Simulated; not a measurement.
# Ru4Ho2, a composed functional: a self-consistent calculation at fixed positions

Program: an electronic-structure code (development build), plane waves with its own PAW datasets. The cell is a known structure type with other elements put in, at an estimated volume. It was generated, and needn't be a real material.

## Input

Lengths are in Å, energies in eV and positions fractional. Keys for the starting density, mixing and convergence are left out.

```yaml
crystal:
  lattice:
    - [0.0, 3.767653, 3.767653]
    - [3.767653, 0.0, 3.767653]
    - [3.767653, 3.767653, 0.0]
  atoms:
    - { symbol: Ru, position: [0.625, 0.625, 0.625] }
    - { symbol: Ru, position: [0.125, 0.625, 0.625] }
    - { symbol: Ru, position: [0.625, 0.625, 0.125] }
    - { symbol: Ru, position: [0.625, 0.125, 0.625] }
    - { symbol: Ho, position: [0.0, 0.0, 0.0] }
    - { symbol: Ho, position: [0.25, 0.25, 0.25] }
kpoints:
  mp_grid: { grid: [3, 3, 3], shift: [0, 0, 0] }
magnetization:
  spin_polarized: false
scf:
  occupations: { method: fermi_dirac }
hamiltonian:
  pseudopotentials: { kind: paw }
  xc: { preset: r2scan0, exx: 0.392 }
basis:
  ecutwfc: 500
```

## Result

The hybrid ran on the mesh above. Its free energy and density were then corrected to a 4×4×4 mesh, by adding the change that an r2SCAN run showed between the two meshes.

- Free energy: -46194.1148 eV per cell, -7699.0191 eV per atom (its zero depends on the PAW datasets)
- Valence electrons: 106
- Spin: not polarised

Electrons near each atom are the smooth valence density's integral over a sphere (radii in Å: Ru 1.40, Ho 1.40). The spheres may overlap, only waves up to 11 Å⁻¹ are summed, and the values aren't ionic charges.

| Atom | Electrons |
|---|---|
| Ru 1 | 15.31 |
| Ru 2 | 15.31 |
| Ru 3 | 15.31 |
| Ru 4 | 15.31 |
| Ho 5 | 18.79 |
| Ho 6 | 18.79 |

Long-wave Fourier components of the smooth valence density, as the integral over the cell of the density times exp(-iG·r), in electrons:

| h k l | d, Å | Re | Im |
|---|---|---|---|
| 0 1 0 | 4.351 | -1.19 | 1.19 |
| 1 0 0 | 4.351 | -1.19 | 1.19 |
| 1 1 1 | 4.351 | -1.19 | -1.19 |
| 0 0 1 | 4.351 | -1.20 | 1.19 |
| 1 2 1 | 2.664 | 24.3 | 0.00 |
| 2 1 1 | 2.664 | 24.3 | 0.00 |
| 0 1 -1 | 2.664 | 24.3 | 0.00 |
| 1 0 -1 | 2.664 | 24.3 | 0.00 |
| 1 1 2 | 2.664 | 24.3 | 0.00 |
| 1 -1 0 | 2.664 | 24.3 | 0.00 |
| 0 1 2 | 2.272 | 20.6 | 20.5 |
| 0 2 1 | 2.272 | 20.6 | 20.6 |
| 1 0 2 | 2.272 | 20.6 | 20.6 |
| 1 1 -1 | 2.272 | 20.5 | -20.5 |

This state isn't known to be the ground state. Spin polarisation was switched off, and a magnetic state may lie much lower.
